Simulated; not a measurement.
# O6MoBa2Lu, r2SCAN: a self-consistent calculation at fixed positions

Program: an electronic-structure code (development build), plane waves with its own PAW datasets. The cell is a known structure type with other elements put in, at an estimated volume. It was generated, and needn't be a real material.

## Input

Lengths are in Å, energies in eV and positions fractional. Keys for the starting density, mixing and convergence are left out.

```yaml
crystal:
  lattice:
    - [0.0, 4.196289, 4.196289]
    - [4.196289, 0.0, 4.196289]
    - [4.196289, 4.196289, 0.0]
  atoms:
    - { symbol: O, position: [0.718, 0.282, 0.282] }
    - { symbol: O, position: [0.282, 0.718, 0.282] }
    - { symbol: O, position: [0.282, 0.718, 0.718] }
    - { symbol: O, position: [0.718, 0.282, 0.718] }
    - { symbol: O, position: [0.282, 0.282, 0.718] }
    - { symbol: O, position: [0.718, 0.718, 0.282] }
    - { symbol: Mo, position: [0.5, 0.5, 0.5] }
    - { symbol: Ba, position: [0.25, 0.25, 0.25] }
    - { symbol: Ba, position: [0.75, 0.75, 0.75] }
    - { symbol: Lu, position: [0.0, 0.0, 0.0] }
kpoints:
  mp_grid: { grid: [4, 4, 4], shift: [0.0, 0.0, 0.0] }
magnetization:
  spin_polarized: false
scf:
  occupations: { method: fermi_dirac }
  lower_state_search: "off"
hamiltonian:
  pseudopotentials: { kind: paw }
  xc: r2scan
basis:
  ecutwfc: 500
```

## Result

- Free energy: -35064.3399 eV per cell, -3506.4340 eV per atom (its zero depends on the PAW datasets)
- Energy extrapolated to zero smearing: -35064.2886 eV per cell
- Valence electrons: 95
- k-points at the start of the run: 8
- Spin: not polarised

Electrons near each atom are the smooth valence density's integral over a sphere (radii in Å: O 0.95, Mo 1.40, Ba 1.40, Lu 1.40). The spheres may overlap, only waves up to 11 Å⁻¹ are summed, and the values aren't ionic charges.

| Atom | Electrons |
|---|---|
| O 1 | 5.81 |
| O 2 | 5.81 |
| O 3 | 5.81 |
| O 4 | 5.81 |
| O 5 | 5.81 |
| O 6 | 5.81 |
| Mo 7 | 14.89 |
| Ba 8 | 7.35 |
| Ba 9 | 7.35 |
| Lu 10 | 22.86 |

Long-wave Fourier components of the smooth valence density, as its integral over the cell times exp(-iG·r), in electrons:

| h k l | d, Å | Re | Im |
|---|---|---|---|
| 0 0 1 | 4.846 | 3.82 | 0.00 |
| 0 1 0 | 4.846 | 3.82 | 0.00 |
| 1 0 0 | 4.846 | 3.82 | 0.00 |
| 1 1 1 | 4.846 | 3.82 | 0.00 |
| 0 1 1 | 4.196 | 30.3 | 0.00 |
| 1 0 1 | 4.196 | 30.3 | 0.00 |
| 1 1 0 | 4.196 | 30.3 | 0.00 |
| 0 1 -1 | 2.967 | 23.5 | 0.00 |
| 1 0 -1 | 2.967 | 23.5 | 0.00 |
| 1 1 2 | 2.967 | 23.5 | 0.00 |
| 1 -1 0 | 2.967 | 23.5 | 0.00 |
| 1 2 1 | 2.967 | 23.5 | 0.00 |
| 2 1 1 | 2.967 | 23.5 | 0.00 |
| 0 1 2 | 2.530 | 10.6 | 0.00 |

This state isn't known to be the ground state.
